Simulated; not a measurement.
# Yb2Ni2Si2, PBE +U: a self-consistent calculation at fixed positions

Program: an electronic-structure code (development build), plane waves with its own PAW datasets. The cell is a known structure type with other elements put in, at an estimated volume. It was generated, and needn't be a real material.

## Input

Lengths are in Å, energies in eV and positions fractional. Keys for the starting density, mixing and convergence are left out.

```yaml
crystal:
  lattice:
    - [3.94354068, 0.0, 0.0]
    - [-1.97177034, 3.41520764, 0.0]
    - [0.0, 0.0, 7.53942007]
  atoms:
    - { symbol: Yb, position: [0.0, 0.0, 0.0] }
    - { symbol: Yb, position: [0.0, 0.0, 0.5] }
    - { symbol: Ni, position: [0.3333, 0.6667, 0.25] }
    - { symbol: Ni, position: [0.6666, 0.3333, 0.75] }
    - { symbol: Si, position: [0.3333, 0.6667, 0.75] }
    - { symbol: Si, position: [0.6666, 0.3333, 0.25] }
kpoints:
  mp_grid: { grid: [5, 5, 3], shift: [0.0, 0.0, 0.5] }
magnetization:
  spin_polarized: true
scf:
  occupations: { method: fermi_dirac, width: 0.0708 }
hamiltonian:
  pseudopotentials: { kind: paw }
  xc: pbe
  hubbard:
    projectors: all-electron-ortho-atomic
    sites:
      - { species: Ni, l: d, u_eff: 2.4 }
      - { species: Yb, l: f, u_eff: 4.08 }
basis:
  ecutwfc: 420
```

## Result

- Free energy: -40541.1817 eV per cell, -6756.8636 eV per atom (its zero depends on the PAW datasets)
- Energy extrapolated to zero smearing: -40541.1343 eV per cell
- Valence electrons: 92
- k-points at the start of the run: 18
- Spin: collinear, with every site's spin moment under 0.01 μB

Electrons near each atom are the smooth valence density's integral over a sphere (radii in Å: Yb 1.40, Ni 1.38, Si 1.40). The spheres may overlap, only waves up to 11 Å⁻¹ are summed, and the values aren't ionic charges.

| Atom | Electrons |
|---|---|
| Yb 1 | 22.20 |
| Yb 2 | 22.20 |
| Ni 3 | 18.02 |
| Ni 4 | 18.02 |
| Si 5 | 3.65 |
| Si 6 | 3.65 |

Long-wave Fourier components of the smooth valence density, as the integral over the cell of the density times exp(-iG·r), in electrons:

| h k l | d, Å | Re | Im |
|---|---|---|---|
| 0 0 2 | 3.770 | 3.35 | 0.00 |
| 0 1 0 | 3.415 | 19.5 | 0.00 |
| 1 0 0 | 3.415 | 19.5 | -0.01 |
| 1 -1 0 | 3.415 | 19.5 | -0.01 |
| 0 1 1 | 3.111 | 22.0 | 0.00 |
| 0 1 -1 | 3.111 | -22.0 | 0.00 |
| 1 0 1 | 3.111 | -22.0 | -0.01 |
| 1 0 -1 | 3.111 | 22.0 | 0.01 |
| 1 -1 1 | 3.111 | 22.0 | 0.01 |
| 1 -1 -1 | 3.111 | -22.0 | -0.01 |
| 0 1 2 | 2.531 | 42.4 | 0.00 |
| 0 1 -2 | 2.531 | 42.4 | 0.00 |
| 1 0 2 | 2.531 | 42.4 | 0.00 |
| 1 0 -2 | 2.531 | 42.4 | 0.00 |

This state isn't known to be the ground state.
